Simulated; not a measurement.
# O8Lu2N2, r2SCAN: a self-consistent calculation at fixed positions

Program: an electronic-structure code (development build), plane waves with its own PAW datasets. The cell is a known structure type with other elements put in, then strained and with its atoms displaced. It was generated, and needn't be a real material.

## Input

Lengths are in Å, energies in eV and positions fractional. Keys for the starting density, mixing and convergence are left out.

```yaml
crystal:
  lattice:
    - [-3.393926, 3.425965, 2.985958]
    - [3.430975, -3.438984, 3.042659]
    - [3.404512, 3.44957, -3.000701]
  atoms:
    - { symbol: O, position: [0.551153, 0.346249, 0.180854] }
    - { symbol: O, position: [0.102997, 0.434745, 0.295502] }
    - { symbol: O, position: [0.173671, 0.373713, 0.81222] }
    - { symbol: O, position: [0.050314, 0.73007, 0.672182] }
    - { symbol: O, position: [0.228159, 0.918119, 0.306143] }
    - { symbol: O, position: [0.618859, 0.466592, 0.768948] }
    - { symbol: O, position: [0.584141, 0.908187, 0.70262] }
    - { symbol: O, position: [0.612454, 0.818285, 0.158404] }
    - { symbol: Lu, position: [0.036917, 0.023419, 0.013779] }
    - { symbol: Lu, position: [0.772509, 0.257087, 0.506835] }
    - { symbol: "N", position: [0.483602, 0.511545, 0.002907] }
    - { symbol: "N", position: [0.30647, 0.767145, 0.506939] }
kpoints:
  mp_grid: { grid: [4, 4, 4], shift: [0.5, 0.0, 0.5] }
magnetization:
  spin_polarized: false
scf:
  occupations: { method: fermi_dirac, width: 0.0332 }
  lower_state_search: "off"
hamiltonian:
  pseudopotentials: { kind: paw }
  xc: r2scan
basis:
  ecutwfc: 500
```

## Result

- Free energy: -34796.5081 eV per cell, -2899.7090 eV per atom (its zero depends on the PAW datasets)
- Energy extrapolated to zero smearing: -34796.5081 eV per cell
- Valence electrons: 108
- k-points at the start of the run: 32
- Spin: not polarised

Electrons near each atom are the smooth valence density's integral over a sphere (radii in Å: O 0.95, Lu 1.40, N 1.02). The spheres may overlap, only waves up to 11 Å⁻¹ are summed, and the values aren't ionic charges.

| Atom | Electrons |
|---|---|
| O 1 | 5.56 |
| O 2 | 5.62 |
| O 3 | 5.74 |
| O 4 | 5.56 |
| O 5 | 5.56 |
| O 6 | 5.52 |
| O 7 | 5.82 |
| O 8 | 5.74 |
| Lu 9 | 22.86 |
| Lu 10 | 22.94 |
| N 11 | 5.00 |
| N 12 | 4.99 |

Long-wave Fourier components of the smooth valence density, as its integral over the cell times exp(-iG·r), in electrons:

| h k l | d, Å | Re | Im |
|---|---|---|---|
| 0 0 1 | 4.855 | 0.30 | -0.20 |
| 1 -1 0 | 4.840 | -1.54 | 1.92 |
| 0 1 0 | 4.549 | 9.64 | -15.1 |
| 0 1 -1 | 4.543 | 15.4 | 15.0 |
| 1 0 0 | 4.523 | 12.7 | 8.07 |
| 1 0 -1 | 4.494 | 13.2 | -17.9 |
| 1 -1 1 | 3.438 | 46.3 | -1.31 |
| 1 -1 -1 | 3.417 | 48.7 | 0.15 |
| 1 1 -1 | 3.014 | 3.09 | -0.24 |
| 1 -2 1 | 2.744 | 8.26 | 3.04 |
| 0 1 1 | 2.742 | 9.84 | 3.76 |
| 1 0 1 | 2.741 | 2.91 | -14.5 |
| 1 -2 0 | 2.740 | 8.75 | -7.87 |
| 0 1 -2 | 2.737 | 11.7 | -9.90 |

This state isn't known to be the ground state.
